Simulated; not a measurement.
# Cr2Al2Ge2, r2SCAN: a self-consistent calculation at fixed positions

Program: an electronic-structure code (development build), plane waves with its own PAW datasets. The cell is a known structure type with other elements put in, at an estimated volume. It was generated, and needn't be a real material.

## Input

Lengths are in Å, energies in eV and positions fractional. Keys for the starting density, mixing and convergence are left out.

```yaml
crystal:
  lattice:
    - [3.93165533, 0.0, 0.0]
    - [0.0, 3.93165533, 0.0]
    - [0.0, 0.0, 5.95976212]
  atoms:
    - { symbol: Cr, position: [0.0, 0.0, 0.0] }
    - { symbol: Cr, position: [0.5, 0.5, 0.0] }
    - { symbol: Al, position: [0.5, 0.0, 0.727] }
    - { symbol: Al, position: [0.0, 0.5, 0.273] }
    - { symbol: Ge, position: [0.5, 0.0, 0.28] }
    - { symbol: Ge, position: [0.0, 0.5, 0.72] }
kpoints:
  mp_grid: { grid: [5, 5, 3], shift: [0.0, 0.0, 0.0] }
magnetization:
  spin_polarized: false
scf:
  occupations: { method: gaussian, width: 0.1918 }
  lower_state_search: "off"
hamiltonian:
  pseudopotentials: { kind: paw }
  xc: r2scan
basis:
  ecutwfc: 500
```

## Result

- Free energy: -16451.3857 eV per cell, -2741.8976 eV per atom (its zero depends on the PAW datasets)
- Energy extrapolated to zero smearing: -16451.3234 eV per cell
- Valence electrons: 62
- k-points at the start of the run: 12
- Spin: not polarised

Electrons near each atom are the smooth valence density's integral over a sphere (radii in Å: Cr 1.40, Al 1.40, Ge 1.40). The spheres may overlap, only waves up to 11 Å⁻¹ are summed, and the values aren't ionic charges.

| Atom | Electrons |
|---|---|
| Cr 1 | 13.75 |
| Cr 2 | 13.75 |
| Al 3 | 2.32 |
| Al 4 | 2.32 |
| Ge 5 | 13.22 |
| Ge 6 | 13.22 |

Long-wave Fourier components of the smooth valence density, as its integral over the cell times exp(-iG·r), in electrons:

| h k l | d, Å | Re | Im |
|---|---|---|---|
| 0 0 1 | 5.960 | 19.8 | 0.00 |
| 0 1 1 | 3.282 | 0.00 | -18.6 |
| 0 1 -1 | 3.282 | 0.00 | 18.6 |
| 1 0 1 | 3.282 | 0.00 | 18.6 |
| 1 0 -1 | 3.282 | 0.00 | -18.6 |
| 0 0 2 | 2.980 | -0.05 | 0.00 |
| 1 1 0 | 2.780 | -1.41 | 0.00 |
| 1 -1 0 | 2.780 | -1.41 | 0.00 |
| 1 1 1 | 2.519 | 19.7 | 0.00 |
| 1 1 -1 | 2.519 | 19.7 | 0.00 |
| 1 -1 1 | 2.519 | 19.7 | 0.00 |
| 1 -1 -1 | 2.519 | 19.7 | 0.00 |
| 0 1 2 | 2.375 | 0.00 | 6.26 |
| 0 1 -2 | 2.375 | 0.00 | -6.26 |

This state isn't known to be the ground state.
